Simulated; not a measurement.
# P7SbK6, PBE: a self-consistent calculation at fixed positions

Program: an electronic-structure code (development build), plane waves with its own PAW datasets. The cell is a crystal's, with a point defect. It was generated, and needn't be a real material.

## Input

Lengths are in Å, energies in eV and positions fractional. Keys for the starting density, mixing and convergence are left out.

```yaml
crystal:
  lattice:
    - [-4.4597, 4.461078, 4.454528]
    - [4.465663, -4.46405, 4.463463]
    - [4.454429, 4.458779, -4.4575]
  atoms:
    - { symbol: P, position: [0.176957, 0.148388, 0.163178] }
    - { symbol: P, position: [0.81153, 0.53169, 0.98345] }
    - { symbol: P, position: [0.489342, 0.992329, 0.314084] }
    - { symbol: P, position: [0.981943, 0.835227, 0.49629] }
    - { symbol: P, position: [0.332809, 0.471786, 0.990314] }
    - { symbol: Sb, position: [0.663043, 0.687069, 0.685191] }
    - { symbol: P, position: [0.987046, 0.326563, 0.501499] }
    - { symbol: P, position: [0.53109, 0.006781, 0.869784] }
    - { symbol: K, position: [0.265505, 0.645575, 0.390643] }
    - { symbol: K, position: [0.363084, 0.247462, 0.641234] }
    - { symbol: K, position: [0.675089, 0.826054, 0.097645] }
    - { symbol: K, position: [0.155541, 0.750737, 0.85348] }
    - { symbol: K, position: [0.626329, 0.372524, 0.247733] }
    - { symbol: K, position: [0.874752, 0.168285, 0.747384] }
kpoints:
  mp_grid: { grid: [3, 3, 3], shift: [0.0, 0.0, 0.0] }
magnetization:
  spin_polarized: false
scf:
  occupations: { method: fermi_dirac }
  lower_state_search: "off"
hamiltonian:
  pseudopotentials: { kind: paw }
  xc: pbe
basis:
  ecutwfc: 420
```

## Result

- Free energy: -20991.2800 eV per cell, -1499.3771 eV per atom (its zero depends on the PAW datasets)
- Energy extrapolated to zero smearing: -20991.0859 eV per cell
- Valence electrons: 104
- k-points at the start of the run: 14
- Spin: not polarised

Electrons near each atom are the smooth valence density's integral over a sphere (radii in Å: P 1.39, Sb 1.40, K 1.40). The spheres may overlap, only waves up to 11 Å⁻¹ are summed, and the values aren't ionic charges.

| Atom | Electrons |
|---|---|
| P 1 | 3.92 |
| P 2 | 4.05 |
| P 3 | 4.03 |
| P 4 | 4.01 |
| P 5 | 4.09 |
| Sb 6 | 12.95 |
| P 7 | 4.01 |
| P 8 | 4.11 |
| K 9 | 7.94 |
| K 10 | 7.98 |
| K 11 | 8.10 |
| K 12 | 7.99 |
| K 13 | 7.98 |
| K 14 | 7.98 |

Long-wave Fourier components of the smooth valence density, as its integral over the cell times exp(-iG·r), in electrons:

| h k l | d, Å | Re | Im |
|---|---|---|---|
| 1 -1 0 | 6.311 | 6.93 | 2.88 |
| 0 1 0 | 6.311 | -4.80 | 9.46 |
| 0 1 -1 | 6.309 | 7.21 | 1.91 |
| 1 0 0 | 6.304 | -10.3 | 6.98 |
| 0 0 1 | 6.304 | -1.77 | 11.1 |
| 1 0 -1 | 6.303 | 2.78 | -0.75 |
| 1 -1 -1 | 4.460 | 0.90 | -7.16 |
| 1 -1 1 | 4.460 | -5.08 | 6.78 |
| 1 1 -1 | 4.459 | -6.15 | 4.15 |
| 1 -2 0 | 3.645 | 1.01 | 3.41 |
| 1 -2 1 | 3.644 | 2.95 | -11.1 |
| 0 2 -1 | 3.644 | -6.24 | 21.1 |
| 0 1 1 | 3.641 | -0.36 | 5.40 |
| 2 -1 0 | 3.641 | -11.4 | 14.4 |

This state isn't known to be the ground state.
